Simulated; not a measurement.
# Lu2V2O8, PBE +U: a self-consistent calculation at fixed positions

Program: an electronic-structure code (development build), plane waves with its own PAW datasets. The cell matches entry 9013519 of the Crystallography Open Database, at 0.989 times its volume per atom.

## Input

Lengths are in Å, energies in eV and positions fractional. Keys for the starting density, mixing and convergence are left out.

```yaml
crystal:
  lattice:
    - [-3.49866504, 3.49866504, 3.10582356]
    - [3.49866504, -3.49866504, 3.10582356]
    - [3.49866504, 3.49866504, -3.10582356]
  atoms:
    - { symbol: Lu, position: [0.875, 0.125, 0.75] }
    - { symbol: Lu, position: [0.125, 0.875, 0.25] }
    - { symbol: V, position: [0.625, 0.375, 0.25] }
    - { symbol: V, position: [0.375, 0.625, 0.75] }
    - { symbol: O, position: [0.6392, 0.2032, 0.436] }
    - { symbol: O, position: [0.2032, 0.2672, 0.564] }
    - { symbol: O, position: [0.2672, 0.2032, 0.064] }
    - { symbol: O, position: [0.2032, 0.6392, 0.936] }
    - { symbol: O, position: [0.3608, 0.7968, 0.564] }
    - { symbol: O, position: [0.7968, 0.3608, 0.064] }
    - { symbol: O, position: [0.7328, 0.7968, 0.936] }
    - { symbol: O, position: [0.7968, 0.7328, 0.436] }
kpoints:
  mp_grid: { grid: [4, 4, 4], shift: [0.0, 0.0, 0.0] }
magnetization:
  spin_polarized: true
scf:
  occupations: { method: fermi_dirac, width: 0.1157 }
hamiltonian:
  pseudopotentials: { kind: paw }
  xc: pbe
  hubbard:
    projectors: all-electron-ortho-atomic
    sites: [{ species: V, l: d, u_eff: 5.51 }]
basis:
  ecutwfc: 420
```

## Result

- Free energy: -39832.9149 eV per cell, -3319.4096 eV per atom (its zero depends on the PAW datasets)
- Energy extrapolated to zero smearing: -39832.9149 eV per cell
- Valence electrons: 124
- k-points at the start of the run: 13
- Spin: collinear, with every site's spin moment under 0.01 μB

Electrons near each atom are the smooth valence density's integral over a sphere (radii in Å: Lu 1.40, V 1.40, O 0.95). The spheres may overlap, only waves up to 11 Å⁻¹ are summed, and the values aren't ionic charges.

| Atom | Electrons |
|---|---|
| Lu 1 | 22.95 |
| Lu 2 | 22.95 |
| V 3 | 15.20 |
| V 4 | 15.20 |
| O 5 | 5.80 |
| O 6 | 5.80 |
| O 7 | 5.80 |
| O 8 | 5.80 |
| O 9 | 5.80 |
| O 10 | 5.80 |
| O 11 | 5.80 |
| O 12 | 5.80 |

Long-wave Fourier components of the smooth valence density, as its integral over the cell times exp(-iG·r), in electrons:

| h k l | d, Å | Re | Im |
|---|---|---|---|
| 0 1 0 | 4.645 | 13.0 | 0.00 |
| 0 1 -1 | 4.645 | -13.0 | 0.00 |
| 1 0 0 | 4.645 | 13.0 | 0.00 |
| 1 0 -1 | 4.645 | 13.0 | 0.00 |
| 1 -1 1 | 3.499 | -61.0 | 0.00 |
| 1 -1 -1 | 3.499 | 61.0 | 0.00 |
| 0 1 -2 | 2.795 | -2.49 | 0.00 |
| 1 0 -2 | 2.795 | -2.49 | 0.00 |
| 1 -2 1 | 2.795 | -2.49 | 0.00 |
| 0 1 1 | 2.795 | 2.49 | 0.00 |
| 1 0 1 | 2.795 | -2.49 | 0.00 |
| 1 -2 0 | 2.795 | -2.49 | 0.00 |
| 2 -1 0 | 2.795 | -2.49 | 0.00 |
| 2 -1 -1 | 2.795 | 2.49 | 0.00 |

This state isn't known to be the ground state.
